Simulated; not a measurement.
# CeZn2, a composed functional: a self-consistent calculation at fixed positions

Program: an electronic-structure code (development build), plane waves with its own PAW datasets. The cell is a crystal's, with a point defect. It was generated, and needn't be a real material.

## Input

Lengths are in Å, energies in eV and positions fractional. Keys for the starting density, mixing and convergence are left out.

```yaml
crystal:
  lattice:
    - [-0.007488, 3.517104, 3.508425]
    - [3.524283, -0.01656, 3.517498]
    - [3.499933, 3.501827, 0.007789]
  atoms:
    - { symbol: Ce, position: [0.004953, 0.0153, 0.998071] }
    - { symbol: Zn, position: [0.253261, 0.260126, 0.262625] }
    - { symbol: Zn, position: [0.746839, 0.793715, 0.734561] }
kpoints:
  mp_grid: { grid: [5, 5, 5], shift: [0.5, 0.5, 0.0] }
magnetization:
  spin_polarized: false
scf:
  occupations: { method: methfessel_paxton, width: 0.016 }
  lower_state_search: standard
hamiltonian:
  pseudopotentials: { kind: paw }
  xc: { exchange: r2scan, correlation: pbe }
basis:
  ecutwfc: 500
```

## Result

- Free energy: -13237.5198 eV per cell, -4412.5066 eV per atom (its zero depends on the PAW datasets)
- Energy extrapolated to zero smearing: -13237.5198 eV per cell
- Valence electrons: 36
- k-points at the start of the run: 63
- Spin: not polarised

Electrons near each atom are the smooth valence density's integral over a sphere (radii in Å: Ce 1.40, Zn 1.40). The spheres may overlap, only waves up to 11 Å⁻¹ are summed, and the values aren't ionic charges.

| Atom | Electrons |
|---|---|
| Ce 1 | 9.26 |
| Zn 2 | 11.08 |
| Zn 3 | 11.08 |

Long-wave Fourier components of the smooth valence density, as the integral over the cell of the density times exp(-iG·r), in electrons:

| h k l | d, Å | Re | Im |
|---|---|---|---|
| 0 1 0 | 4.077 | 8.68 | -0.98 |
| 1 0 0 | 4.063 | 6.25 | -0.21 |
| 1 1 1 | 4.052 | 6.63 | -0.77 |
| 0 0 1 | 4.040 | 4.87 | 0.06 |
| 1 0 1 | 3.518 | -12.4 | -0.27 |
| 0 1 1 | 3.516 | -12.3 | 2.44 |
| 1 1 0 | 3.509 | -12.3 | 2.35 |
| 1 -1 0 | 2.498 | 17.8 | 2.72 |
| 1 2 1 | 2.490 | 17.2 | -5.50 |
| 0 1 -1 | 2.485 | 17.6 | -2.94 |
| 2 1 1 | 2.484 | 17.8 | -2.85 |
| 1 0 -1 | 2.478 | 18.0 | -0.27 |
| 1 1 2 | 2.475 | 17.8 | -2.57 |
| 0 2 1 | 2.128 | 0.34 | 0.19 |

This state isn't known to be the ground state. Spin polarisation was switched off, and a magnetic state may lie much lower.
